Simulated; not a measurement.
# Te6Dy2, PBE: a self-consistent calculation at fixed positions

Program: an electronic-structure code (development build), plane waves with its own PAW datasets. The cell is a known structure type with other elements put in, at an estimated volume. It was generated, and needn't be a real material.

## Input

Lengths are in Å, energies in eV and positions fractional. Keys for the starting density, mixing and convergence are left out.

```yaml
crystal:
  lattice:
    - [4.36271683, 0.0, 0.0]
    - [2.18135842, -12.96217558, 0.0]
    - [0.0, 0.0, -4.36672332]
  atoms:
    - { symbol: Te, position: [0.21162, 0.40856, 0.75] }
    - { symbol: Te, position: [0.62018, 0.59144, 0.25] }
    - { symbol: Te, position: [0.99251, 0.85998, 0.25] }
    - { symbol: Te, position: [0.85249, 0.14002, 0.75] }
    - { symbol: Dy, position: [0.0891, 0.6618, 0.75], spin: 5.0 }
    - { symbol: Dy, position: [0.7509, 0.3382, 0.25], spin: -5.0 }
    - { symbol: Te, position: [0.35113, 0.14054, 0.25] }
    - { symbol: Te, position: [0.49167, 0.85946, 0.75] }
kpoints:
  mp_grid: { grid: [4, 2, 4], shift: [0.5, 0.0, 0.5] }
magnetization:
  spin_polarized: true
scf:
  occupations: { method: fermi_dirac }
hamiltonian:
  pseudopotentials: { kind: paw }
  xc: pbe
basis:
  ecutwfc: 420
```

## Result

- Free energy: -63097.8299 eV per cell, -7887.2287 eV per atom (its zero depends on the PAW datasets)
- Energy extrapolated to zero smearing: -63097.6495 eV per cell
- Valence electrons: 136
- k-points at the start of the run: 8
- Spin: collinear
- Total spin moment of the cell: about 0.0 μB

Electrons near each atom are the smooth valence density's integral over a sphere (radii in Å: Te 1.40, Dy 1.40). The spheres may overlap, only waves up to 11 Å⁻¹ are summed, and the values aren't ionic charges. The spin moments are the program's own, from other spheres that don't overlap.

| Atom | Electrons | Spin moment, μB |
|---|---|---|
| Te 1 | 14.16 | 0.00 |
| Te 2 | 14.16 | 0.00 |
| Te 3 | 14.02 | 0.00 |
| Te 4 | 14.02 | 0.00 |
| Dy 5 | 17.69 | 4.69 |
| Dy 6 | 17.69 | -4.69 |
| Te 7 | 14.02 | 0.00 |
| Te 8 | 14.02 | 0.00 |

Long-wave Fourier components of the smooth valence density, as its integral over the cell times exp(-iG·r), in electrons:

| h k l | d, Å | Re | Im |
|---|---|---|---|
| 0 1 0 | 12.962 | -7.03 | 0.00 |
| 0 2 0 | 6.481 | -14.8 | 0.00 |
| 0 3 0 | 4.321 | -7.64 | 0.00 |
| 1 1 0 | 4.302 | 7.27 | 3.62 |
| 1 0 0 | 4.302 | 7.25 | 3.62 |
| 0 1 1 | 4.138 | -12.8 | 0.00 |
| 0 1 -1 | 4.138 | 12.8 | 0.00 |
| 1 2 0 | 3.894 | -10.5 | -5.33 |
| 1 -1 0 | 3.894 | -10.5 | -5.33 |
| 0 2 1 | 3.621 | 5.33 | 0.00 |
| 0 2 -1 | 3.621 | -5.33 | 0.00 |
| 1 3 0 | 3.338 | -4.23 | -2.84 |
| 1 -2 0 | 3.338 | -4.22 | -2.83 |
| 0 4 0 | 3.240 | -65.8 | 0.00 |

This state isn't known to be the ground state. An open f shell has many self-consistent states, and a run often ends in a higher one.
